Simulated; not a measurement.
# IrHg2Na3O6, r2SCAN with spin-orbit coupling: a self-consistent calculation at fixed positions

Program: an electronic-structure code (development build), plane waves with its own PAW datasets. The cell is a known structure type with other elements put in, at an estimated volume. It was generated, and needn't be a real material.

## Input

Lengths are in Å, energies in eV and positions fractional. Keys for the starting density, mixing and convergence are left out.

```yaml
crystal:
  lattice:
    - [2.879453, 4.97434, 0.0]
    - [2.879453, -4.97434, 0.0]
    - [1.973963, 0.0, -5.438175]
  atoms:
    - { symbol: Ir, position: [0.0, 0.0, 0.0] }
    - { symbol: Hg, position: [0.66744, 0.33256, 0.0] }
    - { symbol: Hg, position: [0.33256, 0.66744, 0.0] }
    - { symbol: Na, position: [0.5, 0.5, 0.5] }
    - { symbol: Na, position: [0.8322, 0.1678, 0.5] }
    - { symbol: Na, position: [0.1678, 0.8322, 0.5] }
    - { symbol: O, position: [0.6362, 0.9292, 0.2153] }
    - { symbol: O, position: [0.0708, 0.3638, 0.7847] }
    - { symbol: O, position: [0.3638, 0.0708, 0.7847] }
    - { symbol: O, position: [0.9292, 0.6362, 0.2153] }
    - { symbol: O, position: [0.7788, 0.7788, 0.7946] }
    - { symbol: O, position: [0.2212, 0.2212, 0.2054] }
kpoints:
  mp_grid: { grid: [4, 4, 4], shift: [0.5, 0.5, 0.5] }
magnetization:
  noncollinear: true
  spin_orbit: true
scf:
  occupations: { method: fermi_dirac, width: 0.056 }
hamiltonian:
  pseudopotentials: { kind: paw_fr }
  xc: r2scan
basis:
  ecutwfc: 500
```

## Result

- Free energy: -47403.3851 eV per cell, -3950.2821 eV per atom (its zero depends on the PAW datasets)
- Energy extrapolated to zero smearing: -47403.3638 eV per cell
- Valence electrons: 120
- k-points at the start of the run: 20
- Spin: spinor wavefunctions, with every site's spin moment under 0.01 μB

Electrons near each atom are the smooth valence density's integral over a sphere (radii in Å: Ir 1.40, Hg 1.40, Na 1.40, O 0.95). The spheres may overlap, only waves up to 11 Å⁻¹ are summed, and the values aren't ionic charges.

| Atom | Electrons |
|---|---|
| Ir 1 | 16.19 |
| Hg 2 | 18.57 |
| Hg 3 | 18.57 |
| Na 4 | 8.38 |
| Na 5 | 8.36 |
| Na 6 | 8.36 |
| O 7 | 5.63 |
| O 8 | 5.63 |
| O 9 | 5.63 |
| O 10 | 5.63 |
| O 11 | 5.64 |
| O 12 | 5.64 |

Long-wave Fourier components of the smooth valence density, as its integral over the cell times exp(-iG·r), in electrons:

| h k l | d, Å | Re | Im |
|---|---|---|---|
| 0 0 1 | 5.438 | 32.1 | 0.00 |
| 1 -1 0 | 4.974 | 1.66 | 0.00 |
| 0 1 0 | 4.755 | 1.69 | 0.00 |
| 1 0 0 | 4.755 | 1.69 | 0.00 |
| 0 1 1 | 4.269 | 0.56 | 0.00 |
| 1 0 1 | 4.269 | 0.56 | 0.00 |
| 1 -1 1 | 3.670 | -1.49 | 0.00 |
| 1 -1 -1 | 3.670 | -1.49 | 0.00 |
| 0 1 -1 | 3.143 | -3.78 | 0.00 |
| 1 0 -1 | 3.143 | -3.78 | 0.00 |
| 1 1 1 | 2.840 | 11.7 | 0.00 |
| 1 -2 0 | 2.828 | 11.8 | 0.00 |
| 2 -1 0 | 2.828 | 11.8 | 0.00 |
| 0 1 2 | 2.741 | -6.10 | 0.00 |

A later search on this cell and these settings reached a state 7.3 meV per atom lower, so the state above isn't the ground state.
